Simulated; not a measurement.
# Sn2Zr2O8, PBE: a self-consistent calculation at fixed positions

Program: an electronic-structure code (development build), plane waves with its own PAW datasets. The cell is a known structure type with other elements put in, at an estimated volume. It was generated, and needn't be a real material.

## Input

Lengths are in Å, energies in eV and positions fractional. Keys for the starting density, mixing and convergence are left out.

```yaml
crystal:
  lattice:
    - [-3.455888, 3.455888, 3.129549]
    - [3.455888, -3.455888, 3.129549]
    - [3.455888, 3.455888, -3.129549]
  atoms:
    - { symbol: Sn, position: [0.375, 0.625, 0.75] }
    - { symbol: Sn, position: [0.625, 0.375, 0.25] }
    - { symbol: Zr, position: [0.875, 0.125, 0.75] }
    - { symbol: Zr, position: [0.125, 0.875, 0.25] }
    - { symbol: O, position: [0.2618, 0.1961, 0.0657] }
    - { symbol: O, position: [0.1961, 0.6304, 0.9343] }
    - { symbol: O, position: [0.6304, 0.1961, 0.4343] }
    - { symbol: O, position: [0.1961, 0.2618, 0.5657] }
    - { symbol: O, position: [0.7382, 0.8039, 0.9343] }
    - { symbol: O, position: [0.8039, 0.7382, 0.4343] }
    - { symbol: O, position: [0.3696, 0.8039, 0.5657] }
    - { symbol: O, position: [0.8039, 0.3696, 0.0657] }
kpoints:
  mp_grid: { grid: [4, 4, 4], shift: [0.5, 0.5, 0.5] }
magnetization:
  spin_polarized: false
scf:
  occupations: { method: fermi_dirac }
  lower_state_search: "off"
hamiltonian:
  pseudopotentials: { kind: paw }
  xc: pbe
basis:
  ecutwfc: 420
```

## Result

- Free energy: -24952.3718 eV per cell, -2079.3643 eV per atom (its zero depends on the PAW datasets)
- Energy extrapolated to zero smearing: -24952.3718 eV per cell
- Valence electrons: 100
- k-points at the start of the run: 11
- Spin: not polarised

Electrons near each atom are the smooth valence density's integral over a sphere (radii in Å: Sn 1.40, Zr 1.40, O 0.95). The spheres may overlap, only waves up to 11 Å⁻¹ are summed, and the values aren't ionic charges.

| Atom | Electrons |
|---|---|
| Sn 1 | 15.48 |
| Sn 2 | 15.48 |
| Zr 3 | 9.81 |
| Zr 4 | 9.81 |
| O 5 | 5.94 |
| O 6 | 5.94 |
| O 7 | 5.94 |
| O 8 | 5.94 |
| O 9 | 5.94 |
| O 10 | 5.94 |
| O 11 | 5.94 |
| O 12 | 5.94 |

Long-wave Fourier components of the smooth valence density, as its integral over the cell times exp(-iG·r), in electrons:

| h k l | d, Å | Re | Im |
|---|---|---|---|
| 0 1 0 | 4.639 | -4.15 | 0.00 |
| 0 1 -1 | 4.639 | 4.15 | 0.00 |
| 1 0 0 | 4.639 | -4.15 | 0.00 |
| 1 0 -1 | 4.639 | -4.15 | 0.00 |
| 1 -1 -1 | 3.456 | 37.4 | 0.00 |
| 1 -1 1 | 3.456 | -37.4 | 0.00 |
| 0 1 1 | 2.772 | -13.7 | 0.00 |
| 0 1 -2 | 2.772 | 13.7 | 0.00 |
| 1 0 1 | 2.772 | 13.7 | 0.00 |
| 1 0 -2 | 2.772 | 13.7 | 0.00 |
| 1 -2 0 | 2.772 | 13.7 | 0.00 |
| 1 -2 1 | 2.772 | 13.7 | 0.00 |
| 2 -1 0 | 2.772 | 13.7 | 0.00 |
| 2 -1 -1 | 2.772 | -13.7 | 0.00 |

This state isn't known to be the ground state.
